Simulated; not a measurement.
# Sb2Fe2O8, PBEsol +U: a self-consistent calculation at fixed positions

Program: an electronic-structure code (development build), plane waves with its own PAW datasets. The cell is a known structure type with other elements put in, then strained and with its atoms displaced. It was generated, and needn't be a real material.

## Input

Lengths are in Å, energies in eV and positions fractional. Keys for the starting density, mixing and convergence are left out.

```yaml
crystal:
  lattice:
    - [-0.031186, 4.956348, -0.040424]
    - [5.966511, -2.515622, 0.101031]
    - [1.247302, 0.035204, -5.16366]
  atoms:
    - { symbol: Sb, position: [0.147148, 0.973959, 0.772265] }
    - { symbol: Sb, position: [0.83421, 0.009626, 0.255961] }
    - { symbol: Fe, position: [0.450729, 0.498973, 0.021445], spin: 4.0 }
    - { symbol: Fe, position: [0.00994, 0.499985, 0.541169], spin: 4.0 }
    - { symbol: O, position: [0.728377, 0.388807, 0.800513] }
    - { symbol: O, position: [0.343705, 0.59042, 0.710452] }
    - { symbol: O, position: [0.29599, 0.632004, 0.154441] }
    - { symbol: O, position: [0.685748, 0.424431, 0.285553] }
    - { symbol: O, position: [0.129693, 0.206231, 0.998945] }
    - { symbol: O, position: [0.958307, 0.782323, 0.472028] }
    - { symbol: O, position: [0.747017, 0.799755, 0.013294] }
    - { symbol: O, position: [0.987108, 0.240019, 0.541196] }
kpoints:
  mp_grid: { grid: [4, 3, 4], shift: [0.0, 0.5, 0.0] }
magnetization:
  spin_polarized: true
scf:
  occupations: { method: fermi_dirac, width: 0.0735 }
  lower_state_search: "off"
hamiltonian:
  pseudopotentials: { kind: paw }
  xc: pbesol
  hubbard:
    projectors: all-electron-ortho-atomic
    sites: [{ species: Fe, l: d, u_eff: 5.71 }]
basis:
  ecutwfc: 420
```

## Result

- Free energy: -26180.9567 eV per cell, -2181.7464 eV per atom (its zero depends on the PAW datasets)
- Energy extrapolated to zero smearing: -26180.9155 eV per cell
- Valence electrons: 110
- k-points at the start of the run: 26
- Spin: collinear
- Total spin moment of the cell: about 6.0 μB

Electrons near each atom are the smooth valence density's integral over a sphere (radii in Å: Sb 1.40, Fe 1.40, O 0.95). The spheres may overlap, only waves up to 11 Å⁻¹ are summed, and the values aren't ionic charges. The spin moments are the program's own, from other spheres that don't overlap.

| Atom | Electrons | Spin moment, μB |
|---|---|---|
| Sb 1 | 12.99 | 0.01 |
| Sb 2 | 13.65 | -0.03 |
| Fe 3 | 17.31 | 2.90 |
| Fe 4 | 17.27 | 2.97 |
| O 5 | 5.52 | -0.23 |
| O 6 | 5.64 | -0.06 |
| O 7 | 5.69 | 0.01 |
| O 8 | 5.44 | -0.51 |
| O 9 | 5.82 | 0.00 |
| O 10 | 5.71 | -0.04 |
| O 11 | 5.74 | -0.07 |
| O 12 | 5.74 | -0.04 |

Long-wave Fourier components of the smooth valence density, as its integral over the cell times exp(-iG·r), in electrons:

| h k l | d, Å | Re | Im |
|---|---|---|---|
| 0 1 0 | 5.803 | -16.7 | 1.98 |
| 0 0 1 | 5.180 | 4.00 | 2.29 |
| 1 -1 0 | 4.584 | 15.9 | 9.74 |
| 1 0 0 | 4.531 | 19.6 | -0.20 |
| 0 1 1 | 4.376 | 2.86 | -1.60 |
| 1 0 1 | 3.596 | -11.8 | -0.11 |
| 1 -1 -1 | 3.563 | 14.4 | 11.0 |
| 0 1 -1 | 3.498 | -0.35 | 3.43 |
| 1 -1 1 | 3.316 | 40.3 | 0.34 |
| 1 0 -1 | 3.251 | -42.6 | -11.0 |
| 1 -2 0 | 3.073 | 13.8 | -5.69 |
| 1 1 0 | 3.026 | 19.3 | 0.86 |
| 0 2 0 | 2.901 | 27.5 | 2.81 |
| 1 -2 -1 | 2.860 | -28.3 | -3.73 |

This state isn't known to be the ground state.
